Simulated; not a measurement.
# SrVO3, r2SCAN: a self-consistent calculation at fixed positions

Program: an electronic-structure code (development build), plane waves with its own PAW datasets. The cell is strained, with displaced atoms. It was generated, and needn't be a real material.

## Input

Lengths are in Å, energies in eV and positions fractional. Keys for the starting density, mixing and convergence are left out.

```yaml
crystal:
  lattice:
    - [3.866897, 0.031285, -0.017403]
    - [0.031285, 3.869588, -0.018873]
    - [-0.017403, -0.018873, 3.841204]
  atoms:
    - { symbol: Sr, position: [0.00858, 0.99375, 0.993469] }
    - { symbol: V, position: [0.511929, 0.49784, 0.520082] }
    - { symbol: O, position: [0.514145, 0.012698, 0.490097] }
    - { symbol: O, position: [0.977426, 0.509965, 0.498136] }
    - { symbol: O, position: [0.497241, 0.515166, 0.994046] }
kpoints:
  mp_grid: { grid: [5, 5, 5], shift: [0.5, 0.5, 0.5] }
magnetization:
  spin_polarized: false
scf:
  occupations: { method: fermi_dirac }
  lower_state_search: "off"
hamiltonian:
  pseudopotentials: { kind: paw }
  xc: r2scan
basis:
  ecutwfc: 500
```

## Result

- Free energy: -8185.1376 eV per cell, -1637.0275 eV per atom (its zero depends on the PAW datasets)
- Energy extrapolated to zero smearing: -8185.1205 eV per cell
- Valence electrons: 41
- k-points at the start of the run: 63
- Spin: not polarised

Electrons near each atom are the smooth valence density's integral over a sphere (radii in Å: Sr 1.40, V 1.40, O 0.95). The spheres may overlap, only waves up to 11 Å⁻¹ are summed, and the values aren't ionic charges.

| Atom | Electrons |
|---|---|
| Sr 1 | 8.06 |
| V 2 | 13.58 |
| O 3 | 5.76 |
| O 4 | 5.78 |
| O 5 | 5.78 |

Long-wave Fourier components of the smooth valence density, as its integral over the cell times exp(-iG·r), in electrons:

| h k l | d, Å | Re | Im |
|---|---|---|---|
| 0 1 0 | 3.869 | -8.63 | 0.50 |
| 1 0 0 | 3.866 | -8.67 | 1.49 |
| 0 0 1 | 3.841 | -8.57 | 1.27 |
| 1 1 0 | 2.757 | 7.61 | -0.49 |
| 0 1 -1 | 2.739 | 7.50 | 1.94 |
| 1 0 -1 | 2.737 | 7.47 | -1.11 |
| 1 -1 0 | 2.713 | 7.44 | -1.42 |
| 1 0 1 | 2.713 | 7.33 | -2.60 |
| 0 1 1 | 2.713 | 7.36 | -0.43 |
| 1 1 -1 | 2.254 | 7.11 | -1.57 |
| 1 1 1 | 2.226 | 7.15 | 1.09 |
| 1 -1 1 | 2.217 | 7.04 | 2.69 |
| 1 -1 -1 | 2.216 | 6.91 | 0.07 |
| 0 2 0 | 1.935 | 16.1 | -1.07 |

This state isn't known to be the ground state.
